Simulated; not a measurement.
# ReO, r2SCAN: a self-consistent calculation at fixed positions

Program: an electronic-structure code (development build), plane waves with its own PAW datasets. The system is an isolated atom, molecule or cluster in a periodic box.

## Input

Lengths are in Å, energies in eV and positions fractional. Keys for the starting density, mixing and convergence are left out.

```yaml
crystal:
  lattice:
    - [10.544221, 0.0, 0.0]
    - [0.0, 8.662516, 0.0]
    - [0.0, 0.0, 12.08443]
  atoms:
    - { symbol: Re, position: [0.18018, 0.417336, 0.947687] }
    - { symbol: O, position: [0.003653, 0.383635, 0.838133] }
kpoints:
  mp_grid: { grid: [1, 1, 1], shift: [0.0, 0.0, 0.0] }
magnetization:
  spin_polarized: false
scf:
  occupations: { method: fermi_dirac }
  lower_state_search: "off"
hamiltonian:
  pseudopotentials: { kind: paw }
  xc: r2scan
basis:
  ecutwfc: 500
```

## Result

- Free energy: -11435.8776 eV per cell, -5717.9388 eV per atom (its zero depends on the PAW datasets)
- Energy extrapolated to zero smearing: -11435.6688 eV per cell
- Valence electrons: 21
- k-points at the start of the run: 1
- Spin: not polarised

Electrons near each atom are the smooth valence density's integral over a sphere (radii in Å: Re 1.40, O 0.95). The spheres may overlap, only waves up to 11 Å⁻¹ are summed, and the values aren't ionic charges.

| Atom | Electrons |
|---|---|
| Re 1 | 12.85 |
| O 2 | 5.23 |

Long-wave Fourier components of the smooth valence density, as its integral over the cell times exp(-iG·r), in electrons:

| h k l | d, Å | Re | Im |
|---|---|---|---|
| 0 0 1 | 12.084 | 16.5 | 9.85 |
| 1 0 0 | 10.544 | 12.1 | -12.7 |
| 0 1 0 | 8.662 | -16.1 | -10.7 |
| 1 0 1 | 7.945 | 12.7 | -4.55 |
| 1 0 -1 | 7.945 | 4.52 | -18.3 |
| 0 1 1 | 7.040 | -7.44 | -15.5 |
| 0 1 -1 | 7.040 | -18.3 | -0.75 |
| 1 1 0 | 6.693 | -15.0 | 3.47 |
| 1 -1 0 | 6.693 | -3.30 | 16.7 |
| 0 0 2 | 6.042 | 7.21 | 12.8 |
| 1 1 1 | 5.855 | -11.1 | -2.31 |
| 1 1 -1 | 5.855 | -12.6 | 11.6 |
| 1 -1 1 | 5.855 | -8.66 | 10.4 |
| 1 -1 -1 | 5.855 | 5.96 | 16.7 |

A later search on this cell and these settings reached a state 40 meV per atom lower, so the state above isn't the ground state.
